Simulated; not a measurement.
# La2Pd2Rb2Ag6, a composed functional: a self-consistent calculation at fixed positions

Program: an electronic-structure code (development build), plane waves with its own PAW datasets. The cell is a known structure type with other elements put in, at an estimated volume. It was generated, and needn't be a real material.

## Input

Lengths are in Å, energies in eV and positions fractional. Keys for the starting density, mixing and convergence are left out.

```yaml
crystal:
  lattice:
    - [0.0, 4.48301529, 0.0]
    - [7.55226045, -2.24150714, 0.0]
    - [2.25828493, 0.0, -8.06436352]
  atoms:
    - { symbol: La, position: [0.65026, 0.30052, 0.91728] }
    - { symbol: La, position: [0.34974, 0.69948, 0.08272] }
    - { symbol: Pd, position: [0.00608, 0.01216, 0.22541] }
    - { symbol: Pd, position: [0.99392, 0.98784, 0.77459] }
    - { symbol: Rb, position: [0.35744, 0.71488, 0.5652] }
    - { symbol: Rb, position: [0.64256, 0.28512, 0.4348] }
    - { symbol: Ag, position: [0.8345, 0.669, 0.8642] }
    - { symbol: Ag, position: [0.1655, 0.331, 0.1358] }
    - { symbol: Ag, position: [0.4941, 0.9882, 0.797] }
    - { symbol: Ag, position: [0.5059, 0.0118, 0.203] }
    - { symbol: Ag, position: [0.151, 0.302, 0.7138] }
    - { symbol: Ag, position: [0.849, 0.698, 0.2862] }
kpoints:
  mp_grid: { grid: [4, 3, 3], shift: [0.5, 0.5, 0.0] }
magnetization:
  spin_polarized: false
scf:
  occupations: { method: fermi_dirac, width: 0.0101 }
  lower_state_search: "off"
hamiltonian:
  pseudopotentials: { kind: paw }
  xc: { exchange: { b88: 0.67, pbe: 0.33 }, correlation: pbe }
basis:
  ecutwfc: 420
```

## Result

- Free energy: -78660.5091 eV per cell, -6555.0424 eV per atom (its zero depends on the PAW datasets)
- Energy extrapolated to zero smearing: -78660.5080 eV per cell
- Valence electrons: 190
- k-points at the start of the run: 18
- Spin: not polarised

Electrons near each atom are the smooth valence density's integral over a sphere (radii in Å: La 1.40, Pd 1.40, Rb 1.40, Ag 1.40). The spheres may overlap, only waves up to 11 Å⁻¹ are summed, and the values aren't ionic charges.

| Atom | Electrons |
|---|---|
| La 1 | 8.44 |
| La 2 | 8.44 |
| Pd 3 | 18.05 |
| Pd 4 | 18.05 |
| Rb 5 | 7.53 |
| Rb 6 | 7.53 |
| Ag 7 | 18.41 |
| Ag 8 | 18.41 |
| Ag 9 | 18.73 |
| Ag 10 | 18.73 |
| Ag 11 | 18.41 |
| Ag 12 | 18.41 |

Long-wave Fourier components of the smooth valence density, as its integral over the cell times exp(-iG·r), in electrons:

| h k l | d, Å | Re | Im |
|---|---|---|---|
| 0 0 1 | 8.064 | 32.8 | 0.00 |
| 0 1 0 | 7.272 | 30.9 | 0.00 |
| 0 1 1 | 6.313 | 11.3 | 0.00 |
| 0 1 -1 | 4.796 | -1.07 | 0.00 |
| 1 0 0 | 4.284 | 16.9 | 0.00 |
| 1 -1 0 | 4.284 | 16.9 | 0.00 |
| 0 0 2 | 4.032 | -68.7 | 0.00 |
| 0 1 2 | 4.015 | -66.7 | 0.00 |
| 1 -1 -1 | 3.914 | 5.05 | 0.00 |
| 1 0 1 | 3.914 | 5.06 | 0.00 |
| 0 2 1 | 3.711 | 0.64 | 0.00 |
| 1 0 -1 | 3.665 | -1.10 | 0.00 |
| 1 -1 1 | 3.665 | -1.11 | 0.00 |
| 0 2 0 | 3.636 | -0.74 | 0.00 |

This state isn't known to be the ground state.
